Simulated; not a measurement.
# Hg2Lu2, r2SCAN: a self-consistent calculation at fixed positions

Program: an electronic-structure code (development build), plane waves with its own PAW datasets. The cell is disordered. It was generated, and needn't be a real material.

## Input

Lengths are in Å, energies in eV and positions fractional. Keys for the starting density, mixing and convergence are left out.

```yaml
crystal:
  lattice:
    - [5.500227, -0.522682, 0.455751]
    - [-0.745205, 4.646466, -0.589108]
    - [-0.299371, -0.045571, 3.889608]
  atoms:
    - { symbol: Hg, position: [0.966289, 0.88977, 0.302029] }
    - { symbol: Hg, position: [0.468265, 0.722378, 0.933214] }
    - { symbol: Lu, position: [0.959119, 0.3455, 0.867865] }
    - { symbol: Lu, position: [0.475435, 0.266649, 0.367379] }
kpoints:
  mp_grid: { grid: [4, 4, 5], shift: [0.5, 0.5, 0.5] }
magnetization:
  spin_polarized: false
scf:
  occupations: { method: fermi_dirac }
  lower_state_search: "off"
hamiltonian:
  pseudopotentials: { kind: paw }
  xc: r2scan
basis:
  ecutwfc: 500
```

## Result

- Free energy: -57143.8662 eV per cell, -14285.9666 eV per atom (its zero depends on the PAW datasets)
- Energy extrapolated to zero smearing: -57143.8203 eV per cell
- Valence electrons: 90
- k-points at the start of the run: 40
- Spin: not polarised

Electrons near each atom are the smooth valence density's integral over a sphere (radii in Å: Hg 1.40, Lu 1.40). The spheres may overlap, only waves up to 11 Å⁻¹ are summed, and the values aren't ionic charges.

| Atom | Electrons |
|---|---|
| Hg 1 | 18.77 |
| Hg 2 | 18.77 |
| Lu 3 | 22.87 |
| Lu 4 | 22.87 |

Long-wave Fourier components of the smooth valence density, as its integral over the cell times exp(-iG·r), in electrons:

| h k l | d, Å | Re | Im |
|---|---|---|---|
| 1 0 0 | 5.354 | -0.49 | 2.35 |
| 0 1 0 | 4.545 | -4.23 | -11.5 |
| 1 -1 0 | 4.017 | 3.19 | 1.99 |
| 0 0 1 | 3.870 | 8.90 | -8.11 |
| 1 0 -1 | 3.176 | 9.02 | -6.52 |
| 0 1 -1 | 3.149 | -11.1 | 27.3 |
| 1 0 1 | 3.099 | 5.72 | 9.68 |
| 1 1 0 | 3.091 | 5.89 | -0.87 |
| 1 -1 1 | 2.924 | -45.9 | 8.39 |
| 0 1 1 | 2.779 | -9.55 | -4.96 |
| 2 0 0 | 2.677 | 49.7 | 21.7 |
| 1 -1 -1 | 2.668 | 14.2 | 50.7 |
| 2 -1 0 | 2.623 | -7.40 | 7.74 |
| 1 1 -1 | 2.543 | -35.5 | -23.9 |

This state isn't known to be the ground state.
